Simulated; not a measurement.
# Nd4Mg2P4O2, PBEsol: a self-consistent calculation at fixed positions

Program: an electronic-structure code (development build), plane waves with its own PAW datasets. The cell is a known structure type with other elements put in, at an estimated volume. It was generated, and needn't be a real material.

## Input

Lengths are in Å, energies in eV and positions fractional. Keys for the starting density, mixing and convergence are left out.

```yaml
crystal:
  lattice:
    - [0.0, 4.130325, 0.0]
    - [7.36986, -2.065162, 0.0]
    - [-0.978245, 2.065162, -7.321692]
  atoms:
    - { symbol: Nd, position: [0.13227, 0.95199, 0.68745] }
    - { symbol: Nd, position: [0.86773, 0.04801, 0.31255] }
    - { symbol: Nd, position: [0.17372, 0.61602, 0.26858] }
    - { symbol: Nd, position: [0.82628, 0.38398, 0.73142] }
    - { symbol: Mg, position: [0.41175, 0.6975, 0.874] }
    - { symbol: Mg, position: [0.58825, 0.3025, 0.126] }
    - { symbol: P, position: [0.1488, 0.2684, 0.9708] }
    - { symbol: P, position: [0.8512, 0.7316, 0.0292] }
    - { symbol: P, position: [0.5492, 0.6454, 0.547] }
    - { symbol: P, position: [0.4508, 0.3546, 0.453] }
    - { symbol: O, position: [0.28, 0.929, 0.369] }
    - { symbol: O, position: [0.72, 0.071, 0.631] }
kpoints:
  mp_grid: { grid: [5, 3, 3], shift: [0.0, 0.0, 0.5] }
magnetization:
  spin_polarized: false
scf:
  occupations: { method: methfessel_paxton, width: 0.0193 }
  lower_state_search: "off"
hamiltonian:
  pseudopotentials: { kind: paw }
  xc: pbesol
basis:
  ecutwfc: 420
```

## Result

- Free energy: -36856.1612 eV per cell, -3071.3468 eV per atom (its zero depends on the PAW datasets)
- Energy extrapolated to zero smearing: -36856.1611 eV per cell
- Valence electrons: 108
- k-points at the start of the run: 23
- Spin: not polarised

Electrons near each atom are the smooth valence density's integral over a sphere (radii in Å: Nd 1.40, Mg 1.40, P 1.39, O 0.95). The spheres may overlap, only waves up to 11 Å⁻¹ are summed, and the values aren't ionic charges.

| Atom | Electrons |
|---|---|
| Nd 1 | 11.65 |
| Nd 2 | 11.65 |
| Nd 3 | 11.65 |
| Nd 4 | 11.65 |
| Mg 5 | 9.44 |
| Mg 6 | 9.44 |
| P 7 | 4.66 |
| P 8 | 4.66 |
| P 9 | 4.75 |
| P 10 | 4.75 |
| O 11 | 5.67 |
| O 12 | 5.67 |

Long-wave Fourier components of the smooth valence density, as its integral over the cell times exp(-iG·r), in electrons:

| h k l | d, Å | Re | Im |
|---|---|---|---|
| 0 0 1 | 7.322 | -6.55 | 0.00 |
| 0 1 0 | 7.305 | 3.17 | 0.00 |
| 0 1 -1 | 5.552 | -13.1 | 0.00 |
| 0 1 1 | 4.859 | -13.3 | 0.00 |
| 1 0 0 | 3.871 | 2.38 | 0.00 |
| 1 -1 1 | 3.871 | 2.38 | 0.00 |
| 1 -1 0 | 3.801 | -9.61 | 0.00 |
| 1 0 1 | 3.801 | -9.61 | 0.00 |
| 0 0 2 | 3.661 | -19.2 | 0.00 |
| 0 2 0 | 3.652 | 2.78 | 0.00 |
| 0 1 -2 | 3.462 | 11.1 | 0.00 |
| 0 2 -1 | 3.456 | -11.0 | 0.00 |
| 1 0 -1 | 3.138 | -2.18 | 0.00 |
| 1 -1 2 | 3.138 | -2.18 | 0.00 |

This state isn't known to be the ground state.
